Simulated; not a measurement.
# Ti2Co2Ge2, a composed functional: a self-consistent calculation at fixed positions

Program: an electronic-structure code (development build), plane waves with its own PAW datasets. The cell is a known structure type with other elements put in, at an estimated volume. It was generated, and needn't be a real material.

## Input

Lengths are in Å, energies in eV and positions fractional. Keys for the starting density, mixing and convergence are left out.

```yaml
crystal:
  lattice:
    - [3.853676, 0.0, 0.0]
    - [0.0, 3.853676, 0.0]
    - [0.0, 0.0, 5.841558]
  atoms:
    - { symbol: Ti, position: [0.0, 0.0, 0.0], spin: 1.0 }
    - { symbol: Ti, position: [0.5, 0.5, 0.0], spin: 1.0 }
    - { symbol: Co, position: [0.5, 0.0, 0.727], spin: 3.0 }
    - { symbol: Co, position: [0.0, 0.5, 0.273], spin: 3.0 }
    - { symbol: Ge, position: [0.5, 0.0, 0.28], spin: 0.0 }
    - { symbol: Ge, position: [0.0, 0.5, 0.72], spin: 0.0 }
kpoints:
  mp_grid: { grid: [5, 5, 3], shift: [0, 0, 0] }
magnetization:
  spin_polarized: true
scf:
  occupations: { method: fermi_dirac }
hamiltonian:
  pseudopotentials: { kind: paw }
  xc: { exchange: pbe, correlation: pbe, exx: { coeff: 0.238 } }
basis:
  ecutwfc: 420
```

## Result

- Free energy: -23838.9935 eV per cell, -3973.1656 eV per atom (its zero depends on the PAW datasets)
- Energy extrapolated to zero smearing: -23838.9822 eV per cell
- Valence electrons: 86
- k-points at the start of the run: 12
- Spin: collinear
- Total spin moment of the cell: about 3.0 μB

Electrons near each atom are the smooth valence density's integral over a sphere (radii in Å: Ti 1.40, Co 1.39, Ge 1.40). The spheres may overlap, only waves up to 11 Å⁻¹ are summed, and the values aren't ionic charges. The spin moments are the program's own, from other spheres that don't overlap.

| Atom | Electrons | Spin moment, μB |
|---|---|---|
| Ti 1 | 11.61 | -0.06 |
| Ti 2 | 11.61 | -0.06 |
| Co 3 | 16.75 | 1.77 |
| Co 4 | 16.75 | 1.77 |
| Ge 5 | 13.35 | -0.09 |
| Ge 6 | 13.35 | -0.09 |

Long-wave Fourier components of the smooth valence density, as the integral over the cell of the density times exp(-iG·r), in electrons:

| h k l | d, Å | Re | Im |
|---|---|---|---|
| 0 0 1 | 5.842 | 11.5 | 0.00 |
| 0 1 1 | 3.217 | 0.00 | 5.99 |
| 0 1 -1 | 3.217 | 0.00 | -5.99 |
| 1 0 1 | 3.217 | 0.00 | -5.99 |
| 1 0 -1 | 3.217 | 0.00 | 5.99 |
| 0 0 2 | 2.921 | -27.2 | 0.00 |
| 1 1 0 | 2.725 | -28.8 | 0.00 |
| 1 -1 0 | 2.725 | -28.8 | 0.00 |
| 1 1 1 | 2.470 | 18.4 | 0.00 |
| 1 1 -1 | 2.470 | 18.4 | 0.00 |
| 1 -1 1 | 2.470 | 18.4 | 0.00 |
| 1 -1 -1 | 2.470 | 18.4 | 0.00 |
| 0 1 2 | 2.328 | 0.00 | -0.03 |
| 0 1 -2 | 2.328 | 0.00 | 0.03 |

This state isn't known to be the ground state.
